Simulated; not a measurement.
# Ca8Si8, a composed functional: a self-consistent calculation at fixed positions

Program: an electronic-structure code (development build), plane waves with its own PAW datasets. The cell is a known structure type with other elements put in, at an estimated volume. It was generated, and needn't be a real material.

## Input

Lengths are in Å, energies in eV and positions fractional. Keys for the starting density, mixing and convergence are left out.

```yaml
crystal:
  lattice:
    - [6.350593, 0.0, 0.0]
    - [0.0, 5.920994, 0.0]
    - [0.950786, 0.0, 10.328884]
  atoms:
    - { symbol: Ca, position: [0.8857, 0.3892, 0.3251] }
    - { symbol: Ca, position: [0.6143, 0.8892, 0.1749] }
    - { symbol: Ca, position: [0.1143, 0.6108, 0.6749] }
    - { symbol: Ca, position: [0.3857, 0.1108, 0.8251] }
    - { symbol: Ca, position: [0.177, 0.6725, 0.0409] }
    - { symbol: Ca, position: [0.323, 0.1725, 0.4591] }
    - { symbol: Ca, position: [0.823, 0.3275, 0.9591] }
    - { symbol: Ca, position: [0.677, 0.8275, 0.5409] }
    - { symbol: Si, position: [0.0122, 0.8994, 0.2954] }
    - { symbol: Si, position: [0.4878, 0.3994, 0.2046] }
    - { symbol: Si, position: [0.9878, 0.1006, 0.7046] }
    - { symbol: Si, position: [0.5122, 0.6006, 0.7954] }
    - { symbol: Si, position: [0.1881, 0.1599, 0.1051] }
    - { symbol: Si, position: [0.3119, 0.6599, 0.3949] }
    - { symbol: Si, position: [0.8119, 0.8401, 0.8949] }
    - { symbol: Si, position: [0.6881, 0.3401, 0.6051] }
kpoints:
  mp_grid: { grid: [3, 3, 2], shift: [0.5, 0.0, 0.0] }
magnetization:
  spin_polarized: false
scf:
  occupations: { method: fermi_dirac }
  lower_state_search: "off"
hamiltonian:
  pseudopotentials: { kind: paw }
  xc: { exchange: rpbe, correlation: pbe }
basis:
  ecutwfc: 420
```

## Result

- Free energy: -19686.4257 eV per cell, -1230.4016 eV per atom (its zero depends on the PAW datasets)
- Energy extrapolated to zero smearing: -19686.4013 eV per cell
- Valence electrons: 112
- k-points at the start of the run: 8
- Spin: not polarised

Electrons near each atom are the smooth valence density's integral over a sphere (radii in Å: Ca 1.40, Si 1.40). The spheres may overlap, only waves up to 11 Å⁻¹ are summed, and the values aren't ionic charges.

| Atom | Electrons |
|---|---|
| Ca 1 | 8.46 |
| Ca 2 | 8.46 |
| Ca 3 | 8.46 |
| Ca 4 | 8.46 |
| Ca 5 | 8.48 |
| Ca 6 | 8.48 |
| Ca 7 | 8.48 |
| Ca 8 | 8.48 |
| Si 9 | 3.19 |
| Si 10 | 3.19 |
| Si 11 | 3.19 |
| Si 12 | 3.19 |
| Si 13 | 3.16 |
| Si 14 | 3.16 |
| Si 15 | 3.16 |
| Si 16 | 3.16 |

Long-wave Fourier components of the smooth valence density, as its integral over the cell times exp(-iG·r), in electrons:

| h k l | d, Å | Re | Im |
|---|---|---|---|
| 1 0 1 | 5.628 | 7.34 | 0.00 |
| 1 0 -1 | 5.186 | -1.47 | 0.00 |
| 0 0 2 | 5.164 | 2.47 | 0.00 |
| 0 1 1 | 5.137 | -1.18 | 0.00 |
| 0 1 -1 | 5.137 | -1.18 | 0.00 |
| 1 1 0 | 4.322 | -13.5 | 0.00 |
| 1 -1 0 | 4.322 | -13.5 | 0.00 |
| 1 1 1 | 4.079 | 4.58 | 0.00 |
| 1 -1 1 | 4.079 | -4.58 | 0.00 |
| 1 1 -1 | 3.901 | 16.6 | 0.00 |
| 1 -1 -1 | 3.901 | -16.6 | 0.00 |
| 0 1 2 | 3.892 | 17.1 | 0.00 |
| 0 1 -2 | 3.892 | -17.1 | 0.00 |
| 1 1 2 | 3.422 | 12.7 | 0.00 |

This state isn't known to be the ground state.
